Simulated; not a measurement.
# VF6Cs2Tl, r2SCAN: a self-consistent calculation at fixed positions

Program: an electronic-structure code (development build), plane waves with its own PAW datasets. The cell is strained, with displaced atoms. It was generated, and needn't be a real material.

## Input

Lengths are in Å, energies in eV and positions fractional. Keys for the starting density, mixing and convergence are left out.

```yaml
crystal:
  lattice:
    - [-0.018629, 4.628161, 4.585683]
    - [4.570091, -0.01355, 4.580603]
    - [4.555634, 4.608625, 0.000907]
  atoms:
    - { symbol: V, position: [0.989913, 0.013583, 0.987735] }
    - { symbol: F, position: [0.766581, 0.223553, 0.221249] }
    - { symbol: F, position: [0.214608, 0.794183, 0.212853] }
    - { symbol: F, position: [0.222356, 0.791722, 0.807085] }
    - { symbol: F, position: [0.797659, 0.193906, 0.828773] }
    - { symbol: F, position: [0.211413, 0.205949, 0.755495] }
    - { symbol: F, position: [0.842427, 0.755969, 0.215444] }
    - { symbol: Cs, position: [0.275909, 0.222903, 0.240754] }
    - { symbol: Cs, position: [0.715734, 0.799795, 0.687316] }
    - { symbol: Tl, position: [0.532494, 0.470547, 0.536264] }
kpoints:
  mp_grid: { grid: [4, 4, 4], shift: [0.5, 0.0, 0.0] }
magnetization:
  spin_polarized: false
scf:
  occupations: { method: fermi_dirac, width: 0.1206 }
  lower_state_search: "off"
hamiltonian:
  pseudopotentials: { kind: paw }
  xc: r2scan
basis:
  ecutwfc: 500
```

## Result

- Free energy: -30615.3844 eV per cell, -3061.5384 eV per atom (its zero depends on the PAW datasets)
- Energy extrapolated to zero smearing: -30615.1798 eV per cell
- Valence electrons: 86
- k-points at the start of the run: 32
- Spin: not polarised

Electrons near each atom are the smooth valence density's integral over a sphere (radii in Å: V 1.40, F 0.96, Cs 1.40, Tl 1.40). The spheres may overlap, only waves up to 11 Å⁻¹ are summed, and the values aren't ionic charges.

| Atom | Electrons |
|---|---|
| V 1 | 13.99 |
| F 2 | 6.73 |
| F 3 | 6.71 |
| F 4 | 6.77 |
| F 5 | 6.89 |
| F 6 | 6.75 |
| F 7 | 6.76 |
| Cs 8 | 6.68 |
| Cs 9 | 6.70 |
| Tl 10 | 11.16 |

Long-wave Fourier components of the smooth valence density, as its integral over the cell times exp(-iG·r), in electrons:

| h k l | d, Å | Re | Im |
|---|---|---|---|
| 1 0 0 | 5.320 | 8.88 | 1.62 |
| 0 1 0 | 5.312 | 12.5 | -2.60 |
| 1 1 1 | 5.292 | 16.3 | 2.43 |
| 0 0 1 | 5.290 | 8.60 | 1.78 |
| 1 0 1 | 4.625 | 23.9 | -5.10 |
| 1 1 0 | 4.583 | 23.9 | 0.42 |
| 0 1 1 | 4.572 | 23.2 | 0.90 |
| 1 -1 0 | 3.263 | 12.2 | -4.34 |
| 2 1 1 | 3.257 | 16.1 | 0.91 |
| 0 1 -1 | 3.253 | 13.1 | -1.54 |
| 1 1 2 | 3.240 | 14.2 | 5.84 |
| 1 0 -1 | 3.238 | 14.2 | 1.01 |
| 1 2 1 | 3.235 | 15.2 | -1.16 |
| 2 0 1 | 2.791 | 3.75 | 6.27 |

This state isn't known to be the ground state.
